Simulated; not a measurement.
# Sc4Pt4, PBE: a self-consistent calculation at fixed positions

Program: an electronic-structure code (development build), plane waves with its own PAW datasets. The cell is a crystal's, with a point defect. It was generated, and needn't be a real material.

## Input

Lengths are in Å, energies in eV and positions fractional. Keys for the starting density, mixing and convergence are left out.

```yaml
crystal:
  lattice:
    - [6.638823, 0.080751, 0.028423]
    - [0.080751, 6.661723, 0.068965]
    - [0.014211, 0.034482, 3.338079]
  atoms:
    - { symbol: Sc, position: [0.214457, 0.262055, 0.492498] }
    - { symbol: Sc, position: [0.217528, 0.73612, 0.517087] }
    - { symbol: Pt, position: [0.718228, 0.271073, 0.54316] }
    - { symbol: Sc, position: [0.755478, 0.73936, 0.536807] }
    - { symbol: Sc, position: [0.990381, 0.988813, 0.043732] }
    - { symbol: Pt, position: [0.990374, 0.483662, 0.956437] }
    - { symbol: Pt, position: [0.497446, 0.006465, 0.989437] }
    - { symbol: Pt, position: [0.476079, 0.534628, 0.958658] }
kpoints:
  mp_grid: { grid: [3, 3, 5], shift: [0.5, 0.0, 0.0] }
magnetization:
  spin_polarized: false
scf:
  occupations: { method: fermi_dirac, width: 0.1126 }
  lower_state_search: "off"
hamiltonian:
  pseudopotentials: { kind: paw }
  xc: pbe
basis:
  ecutwfc: 420
```

## Result

- Free energy: -58640.1978 eV per cell, -7330.0247 eV per atom (its zero depends on the PAW datasets)
- Energy extrapolated to zero smearing: -58640.0481 eV per cell
- Valence electrons: 116
- k-points at the start of the run: 23
- Spin: not polarised

Electrons near each atom are the smooth valence density's integral over a sphere (radii in Å: Sc 1.40, Pt 1.40). The spheres may overlap, only waves up to 11 Å⁻¹ are summed, and the values aren't ionic charges.

| Atom | Electrons |
|---|---|
| Sc 1 | 9.66 |
| Sc 2 | 9.80 |
| Pt 3 | 16.85 |
| Sc 4 | 9.70 |
| Sc 5 | 9.74 |
| Pt 6 | 17.07 |
| Pt 7 | 16.83 |
| Pt 8 | 16.96 |

Long-wave Fourier components of the smooth valence density, as its integral over the cell times exp(-iG·r), in electrons:

| h k l | d, Å | Re | Im |
|---|---|---|---|
| 0 1 0 | 6.659 | -10.4 | -4.56 |
| 1 0 0 | 6.637 | -5.21 | 5.53 |
| 1 1 0 | 4.759 | -0.10 | 0.04 |
| 1 -1 0 | 4.645 | -12.6 | 0.87 |
| 0 0 1 | 3.337 | 9.53 | 10.5 |
| 0 2 0 | 3.330 | 9.26 | -0.65 |
| 2 0 0 | 3.319 | 11.6 | -3.62 |
| 0 1 1 | 3.009 | -0.74 | -1.77 |
| 1 2 0 | 3.005 | -7.48 | 2.84 |
| 2 1 0 | 2.999 | -6.47 | 2.48 |
| 1 0 1 | 2.991 | -9.13 | -7.51 |
| 1 0 -1 | 2.972 | -2.06 | -2.16 |
| 0 1 -1 | 2.959 | -1.27 | 12.4 |
| 1 -2 0 | 2.948 | -1.45 | -12.8 |

This state isn't known to be the ground state.
